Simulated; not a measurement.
# Hf2Co4, PBE: a self-consistent calculation at fixed positions

Program: an electronic-structure code (development build), plane waves with its own PAW datasets. The cell is strained, with displaced atoms. It was generated, and needn't be a real material.

## Input

Lengths are in Å, energies in eV and positions fractional. Keys for the starting density, mixing and convergence are left out.

```yaml
crystal:
  lattice:
    - [0.022907, 3.572741, 3.559521]
    - [3.624117, 0.007212, 3.575216]
    - [3.571684, 3.536004, 0.059644]
  atoms:
    - { symbol: Hf, position: [0.993191, 0.981907, 0.001801] }
    - { symbol: Hf, position: [0.316899, 0.207126, 0.284041] }
    - { symbol: Co, position: [0.633796, 0.546443, 0.628624] }
    - { symbol: Co, position: [0.128126, 0.5509, 0.64806] }
    - { symbol: Co, position: [0.647427, 0.622991, 0.150767] }
    - { symbol: Co, position: [0.64509, 0.070701, 0.601016] }
kpoints:
  mp_grid: { grid: [5, 4, 5], shift: [0.5, 0.0, 0.5] }
magnetization:
  spin_polarized: false
scf:
  occupations: { method: cold, width: 0.0199 }
  lower_state_search: "off"
hamiltonian:
  pseudopotentials: { kind: paw }
  xc: pbe
basis:
  ecutwfc: 420
```

## Result

- Free energy: -51948.0000 eV per cell, -8658.0000 eV per atom (its zero depends on the PAW datasets)
- Energy extrapolated to zero smearing: -51948.0001 eV per cell
- Valence electrons: 120
- k-points at the start of the run: 51
- Spin: not polarised

Electrons near each atom are the smooth valence density's integral over a sphere (radii in Å: Hf 1.40, Co 1.39). The spheres may overlap, only waves up to 11 Å⁻¹ are summed, and the values aren't ionic charges.

| Atom | Electrons |
|---|---|
| Hf 1 | 24.00 |
| Hf 2 | 24.08 |
| Co 3 | 16.93 |
| Co 4 | 16.83 |
| Co 5 | 16.91 |
| Co 6 | 16.92 |

Long-wave Fourier components of the smooth valence density, as its integral over the cell times exp(-iG·r), in electrons:

| h k l | d, Å | Re | Im |
|---|---|---|---|
| 1 1 1 | 4.143 | 7.78 | 2.92 |
| 0 1 0 | 4.131 | 1.22 | -5.04 |
| 1 0 0 | 4.108 | -4.95 | 5.33 |
| 0 0 1 | 4.051 | -5.52 | -1.52 |
| 0 1 1 | 3.586 | 6.05 | 1.29 |
| 1 0 1 | 3.550 | 9.33 | 11.3 |
| 1 1 0 | 3.537 | -4.80 | 5.65 |
| 1 2 1 | 2.545 | 33.7 | -9.28 |
| 1 -1 0 | 2.534 | 27.7 | -8.01 |
| 2 1 1 | 2.522 | 25.5 | -17.2 |
| 1 1 2 | 2.512 | 28.1 | 1.78 |
| 1 0 -1 | 2.492 | 29.4 | -7.37 |
| 0 1 -1 | 2.490 | 25.1 | 16.9 |
| 0 2 1 | 2.173 | -1.73 | 39.7 |

This state isn't known to be the ground state.
